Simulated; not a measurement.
# O6LaSr2Re, r2SCAN: a self-consistent calculation at fixed positions

Program: an electronic-structure code (development build), plane waves with its own PAW datasets. The cell is a known structure type with other elements put in, at an estimated volume. It was generated, and needn't be a real material.

## Input

Lengths are in Å, energies in eV and positions fractional. Keys for the starting density, mixing and convergence are left out.

```yaml
crystal:
  lattice:
    - [0.0, 4.226229, 4.226229]
    - [4.226229, 0.0, 4.226229]
    - [4.226229, 4.226229, 0.0]
  atoms:
    - { symbol: O, position: [0.75, 0.25, 0.25] }
    - { symbol: O, position: [0.25, 0.75, 0.25] }
    - { symbol: O, position: [0.25, 0.75, 0.75] }
    - { symbol: O, position: [0.75, 0.25, 0.75] }
    - { symbol: O, position: [0.25, 0.25, 0.75] }
    - { symbol: O, position: [0.75, 0.75, 0.25] }
    - { symbol: La, position: [0.5, 0.5, 0.5] }
    - { symbol: Sr, position: [0.25, 0.25, 0.25] }
    - { symbol: Sr, position: [0.75, 0.75, 0.75] }
    - { symbol: Re, position: [0.0, 0.0, 0.0] }
kpoints:
  mp_grid: { grid: [4, 4, 4], shift: [0.0, 0.0, 0.0] }
magnetization:
  spin_polarized: false
scf:
  occupations: { method: fermi_dirac, width: 0.0182 }
  lower_state_search: "off"
hamiltonian:
  pseudopotentials: { kind: paw }
  xc: r2scan
basis:
  ecutwfc: 500
```

## Result

- Free energy: -27674.2098 eV per cell, -2767.4210 eV per atom (its zero depends on the PAW datasets)
- Energy extrapolated to zero smearing: -27674.2057 eV per cell
- Valence electrons: 82
- k-points at the start of the run: 8
- Spin: not polarised

Electrons near each atom are the smooth valence density's integral over a sphere (radii in Å: O 0.95, La 1.40, Sr 1.40, Re 1.40). The spheres may overlap, only waves up to 11 Å⁻¹ are summed, and the values aren't ionic charges.

| Atom | Electrons |
|---|---|
| O 1 | 5.71 |
| O 2 | 5.71 |
| O 3 | 5.71 |
| O 4 | 5.71 |
| O 5 | 5.71 |
| O 6 | 5.71 |
| La 7 | 9.13 |
| Sr 8 | 7.91 |
| Sr 9 | 7.91 |
| Re 10 | 13.48 |

Long-wave Fourier components of the smooth valence density, as its integral over the cell times exp(-iG·r), in electrons:

| h k l | d, Å | Re | Im |
|---|---|---|---|
| 0 0 1 | 4.880 | 4.12 | 0.00 |
| 0 1 0 | 4.880 | 4.12 | 0.00 |
| 1 0 0 | 4.880 | 4.12 | 0.00 |
| 1 1 1 | 4.880 | 4.12 | 0.00 |
| 0 1 1 | 4.226 | 15.0 | 0.00 |
| 1 0 1 | 4.226 | 15.0 | 0.00 |
| 1 1 0 | 4.226 | 15.0 | 0.00 |
| 0 1 -1 | 2.988 | 12.2 | 0.00 |
| 1 0 -1 | 2.988 | 12.2 | 0.00 |
| 1 1 2 | 2.988 | 12.2 | 0.00 |
| 1 2 1 | 2.988 | 12.2 | 0.00 |
| 1 -1 0 | 2.988 | 12.2 | 0.00 |
| 2 1 1 | 2.988 | 12.2 | 0.00 |
| 0 1 2 | 2.549 | 3.62 | 0.00 |

This state isn't known to be the ground state.
